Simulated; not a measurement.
# Pd3V, PBEsol with spin-orbit coupling: a self-consistent calculation at fixed positions

Program: an electronic-structure code (development build), plane waves with its own PAW datasets. The cell matches entry 2311010 of the Crystallography Open Database, at 1.015 times its volume per atom.

## Input

Lengths are in Å, energies in eV and positions fractional. Keys for the starting density, mixing and convergence are left out.

```yaml
crystal:
  lattice:
    - [-1.93335202, 1.93335202, 3.89635514]
    - [1.93335202, -1.93335202, 3.89635514]
    - [1.93335202, 1.93335202, -3.89635514]
  atoms:
    - { symbol: Pd, position: [0.5, 0.5, 0.0], spin: 1, spin_axis: [0.88359, -0.4551, 0.11024] }
    - { symbol: Pd, position: [0.75, 0.25, 0.5], spin: 1, spin_axis: [0.88359, -0.4551, 0.11024] }
    - { symbol: Pd, position: [0.25, 0.75, 0.5], spin: 1, spin_axis: [0.88359, -0.4551, 0.11024] }
    - { symbol: V, position: [0.0, 0.0, 0.0], spin: 2, spin_axis: [0.88359, -0.4551, 0.11024] }
kpoints:
  mp_grid: { grid: [5, 5, 7], shift: [0.0, 0.0, 0.0] }
magnetization:
  noncollinear: true
  spin_orbit: true
scf:
  occupations: { method: fermi_dirac }
hamiltonian:
  pseudopotentials: { kind: paw_fr }
  xc: pbesol
basis:
  ecutwfc: 420
```

## Result

- Free energy: -23612.5006 eV per cell, -5903.1251 eV per atom (its zero depends on the PAW datasets)
- Energy extrapolated to zero smearing: -23612.4421 eV per cell
- Valence electrons: 67
- k-points at the start of the run: 88
- Spin: spinor wavefunctions
- Total spin moment of the cell: about (0.5, -0.2, 0.1) μB

Electrons near each atom are the smooth valence density's integral over a sphere (radii in Å: Pd 1.40, V 1.40). The spheres may overlap, only waves up to 11 Å⁻¹ are summed, and the values aren't ionic charges. The spin moments are the program's own, under a smooth weight round each atom that overlaps its neighbours', so an atom can show some of a neighbour's spin and they needn't add up to the total.

| Atom | Electrons | Spin moment (x, y, z), μB |
|---|---|---|
| Pd 1 | 17.46 | 0.00, 0.00, 0.00 |
| Pd 2 | 17.45 | -0.01, 0.01, 0.00 |
| Pd 3 | 17.45 | -0.01, 0.01, 0.00 |
| V 4 | 12.07 | 0.41, -0.21, 0.05 |

Long-wave Fourier components of the smooth valence density, as the integral over the cell of the density times exp(-iG·r), in electrons:

| h k l | d, Å | Re | Im |
|---|---|---|---|
| 1 1 -1 | 3.896 | -4.06 | 0.00 |
| 1 0 -1 | 3.464 | -3.78 | 0.00 |
| 0 1 0 | 3.464 | -3.78 | 0.00 |
| 0 1 -1 | 3.464 | -3.78 | 0.00 |
| 1 0 0 | 3.464 | -3.78 | 0.00 |
| 1 -1 0 | 2.734 | -3.02 | 0.00 |
| 0 0 1 | 2.734 | -3.02 | 0.00 |
| 1 1 -2 | 2.238 | 32.2 | 0.00 |
| 2 0 -1 | 2.238 | 32.2 | 0.00 |
| 0 2 -1 | 2.238 | 32.2 | 0.00 |
| 1 1 0 | 2.238 | 32.2 | 0.00 |
| 1 2 -2 | 2.156 | -2.07 | 0.00 |
| 1 2 -1 | 2.156 | -2.07 | 0.00 |
| 2 1 -2 | 2.156 | -2.07 | 0.00 |

This state isn't known to be the ground state.
